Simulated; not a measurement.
# H18Li6Os6, a composed functional: a self-consistent calculation at fixed positions

Program: an electronic-structure code (development build), plane waves with its own PAW datasets. The cell is a slab in vacuum. It was generated, and needn't be a real material.

## Input

Lengths are in Å, energies in eV and positions fractional. Keys for the starting density, mixing and convergence are left out.

```yaml
crystal:
  lattice:
    - [3.337074, 0.0, 0.0]
    - [0.097988, 3.289806, 0.0]
    - [0.0, 0.0, 29.676353]
  atoms:
    - { symbol: H, position: [0.996052, 0.504857, 0.086618] }
    - { symbol: H, position: [0.001566, 0.493651, 0.200887] }
    - { symbol: H, position: [0.006871, 0.484037, 0.316513] }
    - { symbol: H, position: [0.993896, 0.465372, 0.431987] }
    - { symbol: H, position: [0.001087, 0.470065, 0.545808] }
    - { symbol: H, position: [0.996081, 0.457769, 0.660764] }
    - { symbol: H, position: [0.002485, 0.998359, 0.028978] }
    - { symbol: H, position: [0.987868, 0.996298, 0.144058] }
    - { symbol: H, position: [0.989242, 0.989207, 0.258677] }
    - { symbol: H, position: [0.015397, 0.97727, 0.374042] }
    - { symbol: H, position: [0.99362, 0.981479, 0.489921] }
    - { symbol: H, position: [0.987228, 0.969464, 0.602453] }
    - { symbol: H, position: [0.504195, 0.993581, 0.085556] }
    - { symbol: H, position: [0.496266, 0.988879, 0.201936] }
    - { symbol: H, position: [0.499222, 0.977398, 0.316669] }
    - { symbol: H, position: [0.489909, 0.980707, 0.430067] }
    - { symbol: H, position: [0.499619, 0.961268, 0.546186] }
    - { symbol: H, position: [0.501043, 0.951647, 0.660231] }
    - { symbol: Li, position: [0.998619, 0.00537, 0.086051] }
    - { symbol: Li, position: [0.999422, 0.993969, 0.20114] }
    - { symbol: Li, position: [0.999805, 0.986456, 0.31602] }
    - { symbol: Li, position: [0.988258, 0.981439, 0.431462] }
    - { symbol: Li, position: [0.989779, 0.974708, 0.54572] }
    - { symbol: Li, position: [0.998897, 0.957654, 0.660905] }
    - { symbol: Os, position: [0.505993, 0.496187, 0.027851] }
    - { symbol: Os, position: [0.495915, 0.499456, 0.144037] }
    - { symbol: Os, position: [0.492348, 0.485603, 0.257909] }
    - { symbol: Os, position: [0.492506, 0.474843, 0.373193] }
    - { symbol: Os, position: [0.499552, 0.470224, 0.487715] }
    - { symbol: Os, position: [0.495064, 0.463308, 0.603334] }
kpoints:
  mp_grid: { grid: [5, 6, 1], shift: [0.0, 0.0, 0.0] }
magnetization:
  spin_polarized: false
scf:
  occupations: { method: fermi_dirac, width: 0.1031 }
  lower_state_search: "off"
hamiltonian:
  pseudopotentials: { kind: paw }
  xc: { exchange: { rpbe: 0.77, pbe: 0.23 }, correlation: lyp }
basis:
  ecutwfc: 420
```

## Result

- Free energy: -69780.6613 eV per cell, -2326.0220 eV per atom (its zero depends on the PAW datasets)
- Energy extrapolated to zero smearing: -69780.4900 eV per cell
- Valence electrons: 132
- k-points at the start of the run: 16
- Spin: not polarised

Electrons near each atom are the smooth valence density's integral over a sphere (radii in Å: H 0.66, Li 1.40, Os 1.40). The spheres may overlap, only waves up to 11 Å⁻¹ are summed, and the values aren't ionic charges.

| Atom | Electrons |
|---|---|
| H 1 | 0.60 |
| H 2 | 0.61 |
| H 3 | 0.60 |
| H 4 | 0.61 |
| H 5 | 0.61 |
| H 6 | 0.62 |
| H 7 | 0.57 |
| H 8 | 0.60 |
| H 9 | 0.60 |
| H 10 | 0.60 |
| H 11 | 0.60 |
| H 12 | 0.61 |
| H 13 | 0.60 |
| H 14 | 0.60 |
| H 15 | 0.60 |
| H 16 | 0.60 |
| H 17 | 0.60 |
| H 18 | 0.62 |
| Li 19 | 3.79 |
| Li 20 | 3.83 |
| Li 21 | 3.80 |
| Li 22 | 3.81 |
| Li 23 | 3.85 |
| Li 24 | 3.46 |
| Os 25 | 14.25 |
| Os 26 | 14.37 |
| Os 27 | 14.37 |
| Os 28 | 14.38 |
| Os 29 | 14.38 |
| Os 30 | 14.32 |

Long-wave Fourier components of the smooth valence density, as its integral over the cell times exp(-iG·r), in electrons:

| h k l | d, Å | Re | Im |
|---|---|---|---|
| 0 0 1 | 29.676 | -24.1 | -44.6 |
| 0 0 2 | 14.838 | 15.8 | -23.8 |
| 0 0 3 | 9.892 | 4.49 | 0.75 |
| 0 0 4 | 7.419 | -3.84 | -10.0 |
| 0 0 5 | 5.935 | 10.7 | -10.4 |
| 0 0 6 | 4.946 | 6.06 | 2.13 |
| 0 0 7 | 4.239 | -0.02 | -9.04 |
| 0 0 8 | 3.709 | 31.1 | -8.63 |
| 1 0 0 | 3.336 | -43.5 | -0.76 |
| 1 0 1 | 3.315 | 4.60 | 17.0 |
| 1 0 -1 | 3.315 | 6.19 | -15.7 |
| 0 0 9 | 3.297 | -19.7 | -35.1 |
| 0 1 0 | 3.290 | -42.5 | -5.10 |
| 0 1 1 | 3.270 | 4.00 | 19.5 |

This state isn't known to be the ground state.
